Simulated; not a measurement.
# Ho2B4C4, r2SCAN: a self-consistent calculation at fixed positions

Program: an electronic-structure code (development build), plane waves with its own PAW datasets. The cell is strained, with displaced atoms. It was generated, and needn't be a real material.

## Input

Lengths are in Å, energies in eV and positions fractional. Keys for the starting density, mixing and convergence are left out.

```yaml
crystal:
  lattice:
    - [5.283135, 0.031909, -0.008662]
    - [0.031909, 5.366462, 0.043225]
    - [-0.005734, 0.028616, 3.681131]
  atoms:
    - { symbol: Ho, position: [0.983568, 0.058075, 0.012525] }
    - { symbol: Ho, position: [0.478003, 0.49994, 0.024121] }
    - { symbol: B, position: [0.320839, 0.822684, 0.523134] }
    - { symbol: B, position: [0.144805, 0.352817, 0.527291] }
    - { symbol: B, position: [0.631772, 0.142169, 0.565813] }
    - { symbol: B, position: [0.878869, 0.658449, 0.484109] }
    - { symbol: C, position: [0.151228, 0.655383, 0.450056] }
    - { symbol: C, position: [0.331108, 0.160354, 0.504316] }
    - { symbol: C, position: [0.833551, 0.304406, 0.475618] }
    - { symbol: C, position: [0.658427, 0.827869, 0.50913] }
kpoints:
  mp_grid: { grid: [4, 4, 5], shift: [0.5, 0.5, 0.0] }
magnetization:
  spin_polarized: false
scf:
  occupations: { method: fermi_dirac, width: 0.0593 }
  lower_state_search: standard
hamiltonian:
  pseudopotentials: { kind: paw }
  xc: r2scan
basis:
  ecutwfc: 500
```

## Result

- Free energy: -24290.3543 eV per cell, -2429.0354 eV per atom (its zero depends on the PAW datasets)
- Energy extrapolated to zero smearing: -24290.1791 eV per cell
- Valence electrons: 70
- k-points at the start of the run: 40
- Spin: not polarised

Electrons near each atom are the smooth valence density's integral over a sphere (radii in Å: Ho 1.40, B 1.15, C 1.06). The spheres may overlap, only waves up to 11 Å⁻¹ are summed, and the values aren't ionic charges.

| Atom | Electrons |
|---|---|
| Ho 1 | 19.12 |
| Ho 2 | 19.02 |
| B 3 | 3.81 |
| B 4 | 3.93 |
| B 5 | 3.89 |
| B 6 | 3.79 |
| C 7 | 4.73 |
| C 8 | 4.30 |
| C 9 | 4.30 |
| C 10 | 4.15 |

Long-wave Fourier components of the smooth valence density, as its integral over the cell times exp(-iG·r), in electrons:

| h k l | d, Å | Re | Im |
|---|---|---|---|
| 0 1 0 | 5.366 | -0.95 | -6.31 |
| 1 0 0 | 5.283 | 0.77 | -1.15 |
| 1 1 0 | 3.787 | 25.4 | -0.98 |
| 1 -1 0 | 3.742 | 23.3 | 9.47 |
| 0 0 1 | 3.681 | 12.1 | -3.53 |
| 0 1 1 | 3.058 | -0.52 | -2.81 |
| 1 0 -1 | 3.025 | 0.16 | 0.10 |
| 1 0 1 | 3.015 | -0.80 | -0.28 |
| 0 1 -1 | 3.013 | -1.33 | -7.00 |
| 0 2 0 | 2.683 | 15.2 | -9.38 |
| 1 1 1 | 2.651 | 27.5 | -5.28 |
| 1 -1 -1 | 2.642 | 26.3 | 9.22 |
| 2 0 0 | 2.641 | 19.0 | 5.31 |
| 1 1 -1 | 2.628 | 27.1 | 1.37 |

This state isn't known to be the ground state.
